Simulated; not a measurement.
# AuCo3B2, HSE06: a self-consistent calculation at fixed positions

Program: an electronic-structure code (development build), plane waves with its own PAW datasets. The cell is a known structure type with other elements put in, then strained and with its atoms displaced. It was generated, and needn't be a real material.

## Input

Lengths are in Å, energies in eV and positions fractional. Keys for the starting density, mixing and convergence are left out.

```yaml
crystal:
  lattice:
    - [4.865306, -0.002691, 0.001334]
    - [-2.434984, 4.215302, 0.000543]
    - [0.000804, 0.000842, 2.932539]
  atoms:
    - { symbol: Au, position: [0.029441, 0.040487, 0.957694] }
    - { symbol: Co, position: [0.499383, 0.976628, 0.481733] }
    - { symbol: Co, position: [0.523235, 0.546984, 0.547525] }
    - { symbol: Co, position: [0.002263, 0.515874, 0.47113] }
    - { symbol: B, position: [0.313661, 0.60096, 0.992194] }
    - { symbol: B, position: [0.628134, 0.27433, 0.019915] }
kpoints:
  mp_grid: { grid: [3, 3, 4], shift: [0, 0, 0] }
magnetization:
  spin_polarized: false
scf:
  occupations: { method: methfessel_paxton, width: 0.1989 }
hamiltonian:
  pseudopotentials: { kind: paw }
  xc: hse06
basis:
  ecutwfc: 420
```

## Result

The hybrid ran on the mesh above. Its free energy and density were then corrected to a 4×4×6 mesh, by adding the change that a PBE run showed between the two meshes.

- Free energy: -28833.0036 eV per cell, -4805.5006 eV per atom (its zero depends on the PAW datasets)
- Valence electrons: 76
- k-points at the start of the run: 19
- Spin: not polarised

Electrons near each atom are the smooth valence density's integral over a sphere (radii in Å: Au 1.40, Co 1.39, B 1.15). The spheres may overlap, only waves up to 11 Å⁻¹ are summed, and the values aren't ionic charges.

| Atom | Electrons |
|---|---|
| Au 1 | 17.89 |
| Co 2 | 17.65 |
| Co 3 | 17.76 |
| Co 4 | 17.44 |
| B 5 | 3.48 |
| B 6 | 3.08 |

Long-wave Fourier components of the smooth valence density, as its integral over the cell times exp(-iG·r), in electrons:

| h k l | d, Å | Re | Im |
|---|---|---|---|
| 1 -1 0 | 4.216 | -1.44 | 4.40 |
| 0 1 0 | 4.214 | -1.62 | 3.30 |
| 1 0 0 | 4.212 | -2.04 | -1.31 |
| 0 0 1 | 2.933 | -23.1 | 2.91 |
| 1 -2 0 | 2.434 | 0.50 | 2.32 |
| 2 -1 0 | 2.433 | -0.15 | -3.58 |
| 1 1 0 | 2.432 | -2.00 | -8.15 |
| 0 1 1 | 2.408 | 17.8 | -8.39 |
| 1 -1 1 | 2.408 | 18.7 | 7.60 |
| 1 0 1 | 2.408 | 18.5 | -4.68 |
| 1 -1 -1 | 2.407 | 20.3 | -10.5 |
| 0 1 -1 | 2.406 | 18.0 | -8.22 |
| 1 0 -1 | 2.406 | 18.3 | -1.61 |
| 2 -2 0 | 2.108 | 35.9 | 3.28 |

This state isn't known to be the ground state.
